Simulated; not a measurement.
# Ba4Zn4S4O4, r2SCAN: a self-consistent calculation at fixed positions

Program: an electronic-structure code (development build), plane waves with its own PAW datasets. The cell is a slab in vacuum. It was generated, and needn't be a real material.

## Input

Lengths are in Å, energies in eV and positions fractional. Keys for the starting density, mixing and convergence are left out.

```yaml
crystal:
  lattice:
    - [6.396663, 0.0, 0.0]
    - [-0.051516, -7.002936, 0.0]
    - [0.0, 0.0, 17.733801]
  atoms:
    - { symbol: Ba, position: [0.763174, 0.301895, 0.134403] }
    - { symbol: Ba, position: [0.771895, 0.517906, 0.341776] }
    - { symbol: Ba, position: [0.251812, 0.931812, 0.174303] }
    - { symbol: Ba, position: [0.257791, 0.12868, 0.395581] }
    - { symbol: Zn, position: [0.756665, 0.840349, 0.063159] }
    - { symbol: Zn, position: [0.774104, 0.046859, 0.277255] }
    - { symbol: Zn, position: [0.258769, 0.219566, 0.02322] }
    - { symbol: Zn, position: [0.257098, 0.37882, 0.239738] }
    - { symbol: S, position: [0.75705, 0.769464, 0.195966] }
    - { symbol: S, position: [0.781221, 0.936643, 0.410261] }
    - { symbol: S, position: [0.28616, 0.472633, 0.114734] }
    - { symbol: S, position: [0.270369, 0.664603, 0.324746] }
    - { symbol: O, position: [0.996326, 0.026316, 0.045141] }
    - { symbol: O, position: [0.011775, 0.207411, 0.260254] }
    - { symbol: O, position: [0.502225, 0.041295, 0.044745] }
    - { symbol: O, position: [0.528741, 0.213649, 0.260797] }
kpoints:
  mp_grid: { grid: [3, 3, 1], shift: [0.0, 0.5, 0.0] }
magnetization:
  spin_polarized: false
scf:
  occupations: { method: fermi_dirac }
  lower_state_search: "off"
hamiltonian:
  pseudopotentials: { kind: paw }
  xc: r2scan
basis:
  ecutwfc: 500
```

## Result

- Free energy: -43072.8913 eV per cell, -2692.0557 eV per atom (its zero depends on the PAW datasets)
- Energy extrapolated to zero smearing: -43072.8910 eV per cell
- Valence electrons: 136
- k-points at the start of the run: 5
- Spin: not polarised

Electrons near each atom are the smooth valence density's integral over a sphere (radii in Å: Ba 1.40, Zn 1.40, S 1.32, O 0.95). The spheres may overlap, only waves up to 11 Å⁻¹ are summed, and the values aren't ionic charges.

| Atom | Electrons |
|---|---|
| Ba 1 | 7.34 |
| Ba 2 | 7.31 |
| Ba 3 | 7.32 |
| Ba 4 | 7.28 |
| Zn 5 | 11.06 |
| Zn 6 | 11.62 |
| Zn 7 | 11.06 |
| Zn 8 | 11.41 |
| S 9 | 5.34 |
| S 10 | 5.23 |
| S 11 | 5.32 |
| S 12 | 5.25 |
| O 13 | 5.55 |
| O 14 | 5.68 |
| O 15 | 5.54 |
| O 16 | 5.63 |

Long-wave Fourier components of the smooth valence density, as its integral over the cell times exp(-iG·r), in electrons:

| h k l | d, Å | Re | Im |
|---|---|---|---|
| 0 0 1 | 17.734 | 28.9 | -92.6 |
| 0 0 2 | 8.867 | -16.8 | -12.6 |
| 0 1 0 | 7.003 | 25.2 | -23.6 |
| 0 1 1 | 6.513 | -5.27 | -15.6 |
| 0 1 -1 | 6.513 | 27.2 | 3.48 |
| 1 0 0 | 6.396 | 1.68 | 0.85 |
| 1 0 1 | 6.017 | 1.41 | -5.67 |
| 1 0 -1 | 6.017 | -4.89 | -2.35 |
| 0 0 3 | 5.911 | 22.2 | -8.53 |
| 0 1 2 | 5.496 | 14.3 | 3.68 |
| 0 1 -2 | 5.496 | 13.5 | 11.3 |
| 1 0 2 | 5.188 | -2.27 | -1.34 |
| 1 0 -2 | 5.188 | -0.36 | -4.75 |
| 1 -1 0 | 4.740 | 24.4 | 13.2 |

This state isn't known to be the ground state.
